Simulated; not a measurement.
# Pt4Hg2Br4, r2SCAN: a self-consistent calculation at fixed positions

Program: an electronic-structure code (development build), plane waves with its own PAW datasets. The cell is a known structure type with other elements put in, at an estimated volume, with no exact symmetry. It was generated, and needn't be a real material.

## Input

Lengths are in Å, energies in eV and positions fractional. Keys for the starting density, mixing and convergence are left out.

```yaml
crystal:
  lattice:
    - [4.1503637, 0.01292686, -0.025286]
    - [0.02561767, 8.13407363, -0.01013512]
    - [-2.02992092, -0.01416287, 6.38907243]
  atoms:
    - { symbol: Pt, position: [0.568891, 0.142051, 0.361356] }
    - { symbol: Pt, position: [0.337991, 0.642865, 0.061928] }
    - { symbol: Pt, position: [0.384603, 0.851621, 0.571341] }
    - { symbol: Pt, position: [0.592584, 0.339015, 0.899796] }
    - { symbol: Hg, position: [0.970521, 0.970642, 0.002221] }
    - { symbol: Hg, position: [0.997776, 0.490709, 0.515576] }
    - { symbol: Br, position: [0.204924, 0.396385, 0.258651] }
    - { symbol: Br, position: [0.805743, 0.835702, 0.271643] }
    - { symbol: Br, position: [0.85313, 0.628233, 0.817268] }
    - { symbol: Br, position: [0.180346, 0.126395, 0.75615] }
kpoints:
  mp_grid: { grid: [5, 3, 3], shift: [0.5, 0.0, 0.0] }
magnetization:
  spin_polarized: false
scf:
  occupations: { method: methfessel_paxton, width: 0.0468 }
  lower_state_search: "off"
hamiltonian:
  pseudopotentials: { kind: paw }
  xc: r2scan
basis:
  ecutwfc: 500
```

## Result

- Free energy: -88966.0516 eV per cell, -8896.6052 eV per atom (its zero depends on the PAW datasets)
- Energy extrapolated to zero smearing: -88966.0514 eV per cell
- Valence electrons: 140
- k-points at the start of the run: 23
- Spin: not polarised

Electrons near each atom are the smooth valence density's integral over a sphere (radii in Å: Pt 1.40, Hg 1.40, Br 1.40). The spheres may overlap, only waves up to 11 Å⁻¹ are summed, and the values aren't ionic charges.

| Atom | Electrons |
|---|---|
| Pt 1 | 16.79 |
| Pt 2 | 17.24 |
| Pt 3 | 16.81 |
| Pt 4 | 16.88 |
| Hg 5 | 18.68 |
| Hg 6 | 18.71 |
| Br 7 | 6.39 |
| Br 8 | 6.29 |
| Br 9 | 6.54 |
| Br 10 | 6.23 |

Long-wave Fourier components of the smooth valence density, as its integral over the cell times exp(-iG·r), in electrons:

| h k l | d, Å | Re | Im |
|---|---|---|---|
| 0 1 0 | 8.134 | -0.74 | 3.17 |
| 0 0 1 | 6.377 | 4.54 | -0.86 |
| 0 1 -1 | 5.024 | 2.89 | 6.69 |
| 0 1 1 | 5.012 | 1.73 | -2.38 |
| 0 2 0 | 4.067 | 12.3 | 5.31 |
| 1 0 0 | 3.948 | -3.99 | -5.04 |
| 1 0 -1 | 3.946 | 1.86 | -0.48 |
| 1 1 -1 | 3.559 | 26.8 | 10.5 |
| 1 1 0 | 3.559 | 11.0 | 11.6 |
| 1 -1 0 | 3.544 | -19.2 | -3.79 |
| 1 -1 -1 | 3.541 | 27.2 | -2.62 |
| 0 2 -1 | 3.433 | 9.81 | -3.75 |
| 0 2 1 | 3.425 | -15.1 | -3.71 |
| 0 0 2 | 3.188 | 31.7 | 6.00 |

This state isn't known to be the ground state.
